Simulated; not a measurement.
# P4Eu4Au4, PBE: a self-consistent calculation at fixed positions

Program: an electronic-structure code (development build), plane waves with its own PAW datasets. The cell is a slab in vacuum. It was generated, and needn't be a real material.

## Input

Lengths are in Å, energies in eV and positions fractional. Keys for the starting density, mixing and convergence are left out.

```yaml
crystal:
  lattice:
    - [4.365516, 0.0, 0.0]
    - [-2.160915, 3.840529, 0.0]
    - [0.0, 0.0, 24.013181]
  atoms:
    - { symbol: P, position: [0.377137, 0.714404, 0.041525] }
    - { symbol: P, position: [0.289298, 0.71985, 0.405414] }
    - { symbol: P, position: [0.652464, 0.330603, 0.211511] }
    - { symbol: P, position: [0.496813, 0.336898, 0.574036] }
    - { symbol: Eu, position: [0.928487, 0.923504, 0.304933] }
    - { symbol: Eu, position: [0.995182, 0.974005, 0.645398] }
    - { symbol: Eu, position: [0.859055, 0.880082, 0.127274] }
    - { symbol: Eu, position: [0.940093, 0.916435, 0.476277] }
    - { symbol: Au, position: [0.254695, 0.678979, 0.208091] }
    - { symbol: Au, position: [0.271286, 0.722955, 0.574779] }
    - { symbol: Au, position: [0.670085, 0.396247, 0.037254] }
    - { symbol: Au, position: [0.615266, 0.301463, 0.407723] }
kpoints:
  mp_grid: { grid: [5, 5, 1], shift: [0.0, 0.0, 0.0] }
magnetization:
  spin_polarized: false
scf:
  occupations: { method: fermi_dirac }
  lower_state_search: "off"
hamiltonian:
  pseudopotentials: { kind: paw }
  xc: pbe
basis:
  ecutwfc: 420
```

## Result

- Free energy: -90665.4139 eV per cell, -7555.4512 eV per atom (its zero depends on the PAW datasets)
- Energy extrapolated to zero smearing: -90663.6548 eV per cell
- Valence electrons: 164
- k-points at the start of the run: 13
- Spin: not polarised

Electrons near each atom are the smooth valence density's integral over a sphere (radii in Å: P 1.39, Eu 1.40, Au 1.40). The spheres may overlap, only waves up to 11 Å⁻¹ are summed, and the values aren't ionic charges.

| Atom | Electrons |
|---|---|
| P 1 | 4.51 |
| P 2 | 4.76 |
| P 3 | 4.63 |
| P 4 | 4.78 |
| Eu 5 | 14.65 |
| Eu 6 | 14.89 |
| Eu 7 | 14.76 |
| Eu 8 | 14.81 |
| Au 9 | 18.01 |
| Au 10 | 18.11 |
| Au 11 | 17.89 |
| Au 12 | 18.06 |

Long-wave Fourier components of the smooth valence density, as the integral over the cell of the density times exp(-iG·r), in electrons:

| h k l | d, Å | Re | Im |
|---|---|---|---|
| 0 0 1 | 24.013 | -32.7 | -48.0 |
| 0 0 2 | 12.007 | 21.8 | -36.3 |
| 0 0 3 | 8.004 | 3.56 | -1.79 |
| 0 0 4 | 6.003 | -10.4 | -1.97 |
| 0 0 5 | 4.803 | 27.8 | -23.6 |
| 0 0 6 | 4.002 | -7.84 | -4.93 |
| 0 1 0 | 3.841 | 12.3 | 26.5 |
| 1 0 0 | 3.805 | 13.6 | 9.82 |
| 0 1 1 | 3.792 | -12.3 | -4.72 |
| 0 1 -1 | 3.792 | -27.9 | -10.1 |
| 1 -1 0 | 3.786 | 9.00 | -19.5 |
| 1 0 1 | 3.758 | 0.83 | 14.3 |
| 1 0 -1 | 3.758 | -23.9 | 13.3 |
| 1 -1 1 | 3.740 | -8.23 | 3.09 |

This state isn't known to be the ground state. Spin polarisation was switched off, and a magnetic state may lie much lower.
